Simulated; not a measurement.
# Mn2Cl6Cs2, a composed functional: a self-consistent calculation at fixed positions

Program: an electronic-structure code (development build), plane waves with its own PAW datasets. The cell is a known structure type with other elements put in, then strained and with its atoms displaced. It was generated, and needn't be a real material.

## Input

Lengths are in Å, energies in eV and positions fractional. Keys for the starting density, mixing and convergence are left out.

```yaml
crystal:
  lattice:
    - [3.714285, 6.223313, 0.088074]
    - [-3.691939, 6.210412, 0.023359]
    - [0.055379, 0.055055, 6.266948]
  atoms:
    - { symbol: Mn, position: [0.997764, 0.010898, 0.997803] }
    - { symbol: Mn, position: [0.005426, 0.999692, 0.516247] }
    - { symbol: Cl, position: [0.141577, 0.148597, 0.243108] }
    - { symbol: Cl, position: [0.837407, 0.312731, 0.761899] }
    - { symbol: Cl, position: [0.70678, 0.134738, 0.264769] }
    - { symbol: Cl, position: [0.864247, 0.844774, 0.740631] }
    - { symbol: Cl, position: [0.159448, 0.704021, 0.264843] }
    - { symbol: Cl, position: [0.30453, 0.856721, 0.749019] }
    - { symbol: Cs, position: [0.333049, 0.334933, 0.759838] }
    - { symbol: Cs, position: [0.675755, 0.667051, 0.255824] }
kpoints:
  mp_grid: { grid: [3, 3, 3], shift: [0.5, 0.5, 0.5] }
magnetization:
  spin_polarized: false
scf:
  occupations: { method: cold, width: 0.0854 }
  lower_state_search: "off"
hamiltonian:
  pseudopotentials: { kind: paw }
  xc:
    exchange: { pbe: { weight: 1.0, kappa: 1.259, mu: 0.184 } }
    correlation: pbe
basis:
  ecutwfc: 420
```

## Result

- Free energy: -25513.6748 eV per cell, -2551.3675 eV per atom (its zero depends on the PAW datasets)
- Energy extrapolated to zero smearing: -25513.6787 eV per cell
- Valence electrons: 90
- k-points at the start of the run: 14
- Spin: not polarised

Electrons near each atom are the smooth valence density's integral over a sphere (radii in Å: Mn 1.40, Cl 1.28, Cs 1.40). The spheres may overlap, only waves up to 11 Å⁻¹ are summed, and the values aren't ionic charges.

| Atom | Electrons |
|---|---|
| Mn 1 | 14.29 |
| Mn 2 | 14.38 |
| Cl 3 | 6.25 |
| Cl 4 | 6.22 |
| Cl 5 | 6.22 |
| Cl 6 | 6.26 |
| Cl 7 | 6.21 |
| Cl 8 | 6.23 |
| Cs 9 | 6.69 |
| Cs 10 | 6.69 |

Long-wave Fourier components of the smooth valence density, as its integral over the cell times exp(-iG·r), in electrons:

| h k l | d, Å | Re | Im |
|---|---|---|---|
| 1 0 0 | 6.371 | 31.4 | -0.05 |
| 0 1 0 | 6.353 | 31.1 | -0.29 |
| 0 0 1 | 6.266 | -0.57 | 1.57 |
| 1 1 0 | 6.216 | 31.0 | -1.31 |
| 1 0 1 | 4.522 | 2.53 | 0.94 |
| 0 1 -1 | 4.474 | -2.87 | -2.77 |
| 1 1 1 | 4.452 | -2.40 | -0.09 |
| 0 1 1 | 4.448 | 2.00 | -1.74 |
| 1 0 -1 | 4.414 | -2.39 | -0.85 |
| 1 1 -1 | 4.374 | 1.64 | -2.71 |
| 1 -1 0 | 3.703 | 23.3 | -0.02 |
| 2 1 0 | 3.621 | 23.2 | -1.51 |
| 1 2 0 | 3.611 | 23.0 | -1.32 |
| 1 -1 1 | 3.212 | 2.17 | 2.25 |

This state isn't known to be the ground state.
